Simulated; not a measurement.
# Tl4Se4, PBE: a self-consistent calculation at fixed positions

Program: an electronic-structure code (development build), plane waves with its own PAW datasets. The cell matches entry 1523293 of the Crystallography Open Database, at 1.025 times its volume per atom.

## Input

Lengths are in Å, energies in eV and positions fractional. Keys for the starting density, mixing and convergence are left out.

```yaml
crystal:
  lattice:
    - [-4.042585, 4.042585, 3.513823]
    - [4.042585, -4.042585, 3.513823]
    - [4.042585, 4.042585, -3.513823]
  atoms:
    - { symbol: Tl, position: [0.25, 0.25, 0.0] }
    - { symbol: Tl, position: [0.75, 0.75, 0.0] }
    - { symbol: Tl, position: [0.75, 0.25, 0.5] }
    - { symbol: Tl, position: [0.25, 0.75, 0.5] }
    - { symbol: Se, position: [0.6784, 0.1784, 0.8568] }
    - { symbol: Se, position: [0.1784, 0.3216, 0.5] }
    - { symbol: Se, position: [0.3216, 0.8216, 0.1432] }
    - { symbol: Se, position: [0.8216, 0.6784, 0.5] }
kpoints:
  mp_grid: { grid: [4, 4, 3], shift: [0.0, 0.0, 0.0] }
magnetization:
  spin_polarized: false
scf:
  occupations: { method: fermi_dirac }
  lower_state_search: "off"
hamiltonian:
  pseudopotentials: { kind: paw }
  xc: pbe
basis:
  ecutwfc: 420
```

## Result

- Free energy: -67655.0335 eV per cell, -8456.8792 eV per atom (its zero depends on the PAW datasets)
- Energy extrapolated to zero smearing: -67655.0295 eV per cell
- Valence electrons: 116
- k-points at the start of the run: 17
- Spin: not polarised

Electrons near each atom are the smooth valence density's integral over a sphere (radii in Å: Tl 1.40, Se 1.40). The spheres may overlap, only waves up to 11 Å⁻¹ are summed, and the values aren't ionic charges.

| Atom | Electrons |
|---|---|
| Tl 1 | 11.14 |
| Tl 2 | 11.14 |
| Tl 3 | 11.31 |
| Tl 4 | 11.31 |
| Se 5 | 14.90 |
| Se 6 | 14.90 |
| Se 7 | 14.90 |
| Se 8 | 14.90 |

Long-wave Fourier components of the smooth valence density, as its integral over the cell times exp(-iG·r), in electrons:

| h k l | d, Å | Re | Im |
|---|---|---|---|
| 0 0 1 | 5.717 | -10.7 | 0.00 |
| 1 -1 0 | 5.717 | -10.7 | 0.00 |
| 1 -1 1 | 4.043 | 3.87 | 0.00 |
| 1 -1 -1 | 4.043 | 3.87 | 0.00 |
| 1 1 -1 | 3.514 | 16.0 | 0.00 |
| 0 1 1 | 3.215 | 32.1 | 0.00 |
| 0 1 -2 | 3.215 | -32.1 | 0.00 |
| 1 0 1 | 3.215 | -32.1 | 0.00 |
| 1 0 -2 | 3.215 | 32.1 | 0.00 |
| 1 -2 0 | 3.215 | -32.1 | 0.00 |
| 1 -2 1 | 3.215 | 32.1 | 0.00 |
| 2 -1 0 | 3.215 | 32.1 | 0.00 |
| 2 -1 -1 | 3.215 | -32.1 | 0.00 |
| 0 2 -1 | 2.994 | -8.27 | 0.00 |

This state isn't known to be the ground state.
